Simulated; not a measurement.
# HfLi2Br6, r2SCAN: a self-consistent calculation at fixed positions

Program: an electronic-structure code (development build), plane waves with its own PAW datasets. The cell is disordered. It was generated, and needn't be a real material.

## Input

Lengths are in Å, energies in eV and positions fractional. Keys for the starting density, mixing and convergence are left out.

```yaml
crystal:
  lattice:
    - [5.941943, -0.473103, 0.62957]
    - [0.411414, 5.978112, 0.536645]
    - [0.79441, 2.201227, 7.087593]
  atoms:
    - { symbol: Hf, position: [0.601459, 0.340384, 0.177949] }
    - { symbol: Li, position: [0.106051, 0.5911, 0.159613] }
    - { symbol: Li, position: [0.760519, 0.482121, 0.533582] }
    - { symbol: Br, position: [0.44451, 0.783875, 0.306605] }
    - { symbol: Br, position: [0.847822, 0.974021, 0.525727] }
    - { symbol: Br, position: [0.787604, 0.908488, 0.935946] }
    - { symbol: Br, position: [0.107796, 0.099221, 0.127165] }
    - { symbol: Br, position: [0.202482, 0.181209, 0.648466] }
    - { symbol: Br, position: [0.035057, 0.538549, 0.801628] }
kpoints:
  mp_grid: { grid: [3, 3, 3], shift: [0.5, 0.0, 0.0] }
magnetization:
  spin_polarized: false
scf:
  occupations: { method: methfessel_paxton, width: 0.0547 }
  lower_state_search: "off"
hamiltonian:
  pseudopotentials: { kind: paw }
  xc: r2scan
total_charge: 1
basis:
  ecutwfc: 500
```

## Result

- Free energy: -32906.0253 eV per cell, -3656.2250 eV per atom (its zero depends on the PAW datasets)
- Energy extrapolated to zero smearing: -32906.0253 eV per cell
- Valence electrons: 73
- k-points at the start of the run: 14
- Spin: not polarised

Electrons near each atom are the smooth valence density's integral over a sphere (radii in Å: Hf 1.40, Li 1.40, Br 1.40). The spheres may overlap, only waves up to 11 Å⁻¹ are summed, and the values aren't ionic charges.

| Atom | Electrons |
|---|---|
| Hf 1 | 23.28 |
| Li 2 | 2.30 |
| Li 3 | 2.24 |
| Br 4 | 5.98 |
| Br 5 | 5.95 |
| Br 6 | 5.96 |
| Br 7 | 5.97 |
| Br 8 | 5.95 |
| Br 9 | 5.96 |

Long-wave Fourier components of the smooth valence density, as its integral over the cell times exp(-iG·r), in electrons:

| h k l | d, Å | Re | Im |
|---|---|---|---|
| 0 0 1 | 6.753 | 8.99 | -18.6 |
| 1 0 0 | 5.876 | -5.50 | 12.3 |
| 0 1 0 | 5.535 | -3.67 | -15.4 |
| 0 1 1 | 5.455 | -17.1 | 1.15 |
| 1 0 1 | 4.943 | 5.13 | 26.6 |
| 1 -1 0 | 4.197 | 4.50 | -13.0 |
| 1 1 1 | 4.173 | 5.41 | -17.6 |
| 1 0 -1 | 4.053 | -11.5 | -16.5 |
| 1 1 0 | 3.880 | 12.9 | 5.40 |
| 1 -1 -1 | 3.843 | 13.3 | -10.8 |
| 0 1 -1 | 3.639 | 6.14 | -12.2 |
| 0 1 2 | 3.571 | -8.65 | 14.0 |
| 0 0 2 | 3.376 | -11.1 | -17.9 |
| 1 -1 1 | 3.339 | -15.6 | -4.77 |

This state isn't known to be the ground state.
